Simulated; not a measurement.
# RhF2, PBE: a self-consistent calculation at fixed positions

Program: an electronic-structure code (development build), plane waves with its own PAW datasets. The system is an isolated atom, molecule or cluster in a periodic box.

## Input

Lengths are in Å, energies in eV and positions fractional. Keys for the starting density, mixing and convergence are left out.

```yaml
crystal:
  lattice:
    - [12.95796, 0.0, 0.0]
    - [0.0, 13.945907, 0.0]
    - [0.0, 0.0, 11.557539]
  atoms:
    - { symbol: Rh, position: [0.428272661, 0.456840429, 0.480166253], spin: 1 }
    - { symbol: F, position: [0.432668343, 0.602066744, 0.519833747] }
    - { symbol: F, position: [0.571727339, 0.397933256, 0.515077898] }
kpoints:
  mp_grid: { grid: [1, 1, 1], shift: [0.0, 0.0, 0.0] }
magnetization:
  spin_polarized: true
scf:
  occupations: { method: fermi_dirac, width: 0.0269 }
hamiltonian:
  pseudopotentials: { kind: paw }
  xc: pbe
basis:
  ecutwfc: 420
```

## Result

- Free energy: -8013.9601 eV per cell, -2671.3200 eV per atom (its zero depends on the PAW datasets)
- Energy extrapolated to zero smearing: -8013.9596 eV per cell
- Valence electrons: 31
- k-points at the start of the run: 1
- Spin: collinear
- Total spin moment of the cell: about 3.0 μB

Electrons near each atom are the smooth valence density's integral over a sphere (radii in Å: Rh 1.40, F 0.96). The spheres may overlap, only waves up to 11 Å⁻¹ are summed, and the values aren't ionic charges. The spin moments are the program's own, from other spheres that don't overlap.

| Atom | Electrons | Spin moment, μB |
|---|---|---|
| Rh 1 | 15.57 | 1.76 |
| F 2 | 6.56 | 0.28 |
| F 3 | 6.56 | 0.28 |

Long-wave Fourier components of the smooth valence density, as its integral over the cell times exp(-iG·r), in electrons:

| h k l | d, Å | Re | Im |
|---|---|---|---|
| 0 1 0 | 13.946 | -27.0 | -4.25 |
| 1 0 0 | 12.958 | -27.4 | -6.71 |
| 0 0 1 | 11.557 | -29.9 | -0.37 |
| 1 1 0 | 9.493 | 25.6 | 10.1 |
| 1 -1 0 | 9.493 | 22.0 | 2.67 |
| 0 1 1 | 8.899 | 25.4 | 4.69 |
| 0 1 -1 | 8.899 | 26.7 | 3.51 |
| 1 0 1 | 8.625 | 25.7 | 6.76 |
| 1 0 -1 | 8.625 | 27.2 | 6.12 |
| 1 1 1 | 7.336 | -23.5 | -9.59 |
| 1 1 -1 | 7.336 | -26.1 | -9.75 |
| 1 -1 1 | 7.336 | -21.1 | -3.65 |
| 1 -1 -1 | 7.336 | -21.4 | -1.44 |
| 0 2 0 | 6.973 | 16.7 | 7.68 |

This state isn't known to be the ground state.
